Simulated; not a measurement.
# BrH3Ba2, a composed functional: a self-consistent calculation at fixed positions

Program: an electronic-structure code (development build), plane waves with its own PAW datasets. The cell is strained, with displaced atoms. It was generated, and needn't be a real material.

## Input

Lengths are in Å, energies in eV and positions fractional. Keys for the starting density, mixing and convergence are left out.

```yaml
crystal:
  lattice:
    - [2.193682, 3.815479, -0.015307]
    - [-2.310595, 3.882979, -0.073152]
    - [0.098092, -0.086605, 7.575552]
  atoms:
    - { symbol: Br, position: [0.001558, 0.00426, 0.497573] }
    - { symbol: H, position: [0.334265, 0.326709, 0.149898] }
    - { symbol: H, position: [0.669922, 0.662615, 0.859049] }
    - { symbol: H, position: [0.013618, 0.987285, 0.997277] }
    - { symbol: Ba, position: [0.333821, 0.33599, 0.805486] }
    - { symbol: Ba, position: [0.660539, 0.656609, 0.198744] }
kpoints:
  mp_grid: { grid: [5, 5, 3], shift: [0.0, 0.0, 0.5] }
magnetization:
  spin_polarized: false
scf:
  occupations: { method: fermi_dirac }
  lower_state_search: "off"
hamiltonian:
  pseudopotentials: { kind: paw }
  xc: { exchange: { pbe: 0.71, rpbe: 0.29 }, correlation: lda }
basis:
  ecutwfc: 420
```

## Result

- Free energy: -14913.5421 eV per cell, -2485.5904 eV per atom (its zero depends on the PAW datasets)
- Energy extrapolated to zero smearing: -14913.5421 eV per cell
- Valence electrons: 30
- k-points at the start of the run: 38
- Spin: not polarised

Electrons near each atom are the smooth valence density's integral over a sphere (radii in Å: Br 1.40, H 0.66, Ba 1.40). The spheres may overlap, only waves up to 11 Å⁻¹ are summed, and the values aren't ionic charges.

| Atom | Electrons |
|---|---|
| Br 1 | 6.16 |
| H 2 | 0.69 |
| H 3 | 0.70 |
| H 4 | 0.64 |
| Ba 5 | 7.37 |
| Ba 6 | 7.37 |

Long-wave Fourier components of the smooth valence density, as the integral over the cell of the density times exp(-iG·r), in electrons:

| h k l | d, Å | Re | Im |
|---|---|---|---|
| 0 0 1 | 7.572 | 1.57 | -0.19 |
| 0 1 0 | 3.937 | -1.16 | -0.20 |
| 1 1 0 | 3.847 | -0.29 | -0.37 |
| 1 0 0 | 3.836 | -0.96 | -0.20 |
| 0 0 2 | 3.786 | -3.10 | 0.40 |
| 0 1 -1 | 3.542 | -10.8 | -0.05 |
| 1 1 -1 | 3.461 | 1.42 | 0.41 |
| 0 1 1 | 3.446 | 0.77 | 0.18 |
| 1 0 1 | 3.437 | 0.89 | 0.02 |
| 1 0 -1 | 3.408 | -10.2 | -0.25 |
| 1 1 1 | 3.399 | -10.4 | -0.15 |
| 0 1 -2 | 2.776 | 4.29 | 0.01 |
| 1 1 -2 | 2.729 | 7.23 | 0.07 |
| 1 0 2 | 2.709 | 7.28 | 0.04 |

This state isn't known to be the ground state.
